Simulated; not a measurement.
# La3NInAs, r2SCAN: a self-consistent calculation at fixed positions

Program: an electronic-structure code (development build), plane waves with its own PAW datasets. The cell is a crystal's, with a point defect. It was generated, and needn't be a real material.

## Input

Lengths are in Å, energies in eV and positions fractional. Keys for the starting density, mixing and convergence are left out.

```yaml
crystal:
  lattice:
    - [5.444106, 0.002552, -0.017823]
    - [0.002552, 5.449067, -0.041784]
    - [-0.017823, -0.041784, 5.533101]
  atoms:
    - { symbol: La, position: [0.496934, 0.467605, 0.002252] }
    - { symbol: La, position: [0.004846, 0.521373, 0.505404] }
    - { symbol: La, position: [0.488812, 0.002885, 0.477171] }
    - { symbol: "N", position: [0.501321, 0.518994, 0.498894] }
    - { symbol: In, position: [0.99557, 0.019565, 0.013946] }
    - { symbol: As, position: [0.522888, 0.000112, 0.030874] }
kpoints:
  mp_grid: { grid: [4, 4, 3], shift: [0.5, 0.5, 0.0] }
magnetization:
  spin_polarized: false
scf:
  occupations: { method: fermi_dirac }
  lower_state_search: "off"
hamiltonian:
  pseudopotentials: { kind: paw }
  xc: r2scan
total_charge: -2
basis:
  ecutwfc: 500
```

## Result

- Free energy: -29636.9539 eV per cell, -4939.4923 eV per atom (its zero depends on the PAW datasets)
- Energy extrapolated to zero smearing: -29636.8811 eV per cell
- Valence electrons: 68
- k-points at the start of the run: 24
- Spin: not polarised

Electrons near each atom are the smooth valence density's integral over a sphere (radii in Å: La 1.40, N 1.02, In 1.40, As 1.40). The spheres may overlap, only waves up to 11 Å⁻¹ are summed, and the values aren't ionic charges.

| Atom | Electrons |
|---|---|
| La 1 | 8.48 |
| La 2 | 8.31 |
| La 3 | 8.52 |
| N 4 | 4.71 |
| In 5 | 11.59 |
| As 6 | 14.84 |

Long-wave Fourier components of the smooth valence density, as its integral over the cell times exp(-iG·r), in electrons:

| h k l | d, Å | Re | Im |
|---|---|---|---|
| 0 0 1 | 5.532 | 11.5 | -4.55 |
| 0 1 0 | 5.449 | 11.9 | -1.51 |
| 1 0 0 | 5.444 | -14.6 | 1.24 |
| 0 1 -1 | 3.912 | 19.2 | 0.52 |
| 1 0 -1 | 3.893 | -4.18 | -0.29 |
| 1 0 1 | 3.868 | -3.58 | 4.93 |
| 0 1 1 | 3.853 | 18.7 | -7.42 |
| 1 1 0 | 3.853 | -4.12 | 2.18 |
| 1 -1 0 | 3.849 | -4.16 | 1.33 |
| 1 1 -1 | 3.185 | 6.70 | -0.03 |
| 1 -1 1 | 3.169 | 7.14 | 4.00 |
| 1 -1 -1 | 3.151 | 6.35 | 0.49 |
| 1 1 1 | 3.139 | 6.82 | 3.45 |
| 0 0 2 | 2.766 | 29.1 | -4.18 |

This state isn't known to be the ground state.
